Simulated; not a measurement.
# Zn2GaCuS3, PBE: a self-consistent calculation at fixed positions

Program: an electronic-structure code (development build), plane waves with its own PAW datasets. The cell is a crystal's, with a point defect. It was generated, and needn't be a real material.

## Input

Lengths are in Å, energies in eV and positions fractional. Keys for the starting density, mixing and convergence are left out.

```yaml
crystal:
  lattice:
    - [-0.029283, 5.334498, 0.161865]
    - [5.265589, -0.029283, 0.028352]
    - [2.590166, 2.492824, -5.296278]
  atoms:
    - { symbol: Zn, position: [0.715382, 0.205745, 0.540991] }
    - { symbol: Zn, position: [0.260007, 0.697096, 0.516374] }
    - { symbol: Ga, position: [0.973914, 0.999289, 0.999345] }
    - { symbol: Cu, position: [0.531217, 0.525569, 0.976594] }
    - { symbol: S, position: [0.366318, 0.873606, 0.733801] }
    - { symbol: S, position: [0.148828, 0.111725, 0.266548] }
    - { symbol: S, position: [0.875537, 0.402527, 0.753971] }
kpoints:
  mp_grid: { grid: [4, 4, 4], shift: [0.0, 0.0, 0.0] }
magnetization:
  spin_polarized: true
  magnetic_field: -5.64
scf:
  occupations: { method: tetrahedron }
hamiltonian:
  pseudopotentials: { kind: paw }
  xc: pbe
basis:
  ecutwfc: 420
```

## Result

- Free energy: -19753.8665 eV per cell, -2821.9809 eV per atom (its zero depends on the PAW datasets)
- Valence electrons: 74
- k-points at the start of the run: 36
- Spin: collinear, with every site's spin moment under 0.01 μB

Electrons near each atom are the smooth valence density's integral over a sphere (radii in Å: Zn 1.40, Ga 1.40, Cu 1.40, S 1.32). The spheres may overlap, only waves up to 11 Å⁻¹ are summed, and the values aren't ionic charges.

| Atom | Electrons |
|---|---|
| Zn 1 | 11.29 |
| Zn 2 | 11.51 |
| Ga 3 | 11.91 |
| Cu 4 | 18.52 |
| S 5 | 5.58 |
| S 6 | 5.31 |
| S 7 | 5.60 |

Long-wave Fourier components of the smooth valence density, as its integral over the cell times exp(-iG·r), in electrons:

| h k l | d, Å | Re | Im |
|---|---|---|---|
| 0 0 1 | 5.384 | 7.07 | 10.9 |
| 1 0 0 | 4.893 | -5.80 | 1.20 |
| 0 1 0 | 4.751 | -3.42 | 0.48 |
| 0 1 1 | 4.709 | -7.97 | -3.29 |
| 1 0 1 | 4.665 | -8.01 | 0.95 |
| 1 -1 0 | 3.767 | 4.30 | 3.59 |
| 1 1 1 | 3.723 | 10.6 | -4.73 |
| 1 -1 -1 | 3.138 | 40.4 | 6.47 |
| 1 1 0 | 3.136 | 38.2 | -5.69 |
| 1 0 -1 | 3.063 | 0.78 | 9.41 |
| 1 -1 1 | 3.037 | 38.8 | -11.5 |
| 1 1 2 | 2.993 | 40.7 | 8.78 |
| 0 1 -1 | 2.981 | -4.13 | 6.31 |
| 0 1 2 | 2.950 | -9.10 | -0.47 |

This state isn't known to be the ground state.
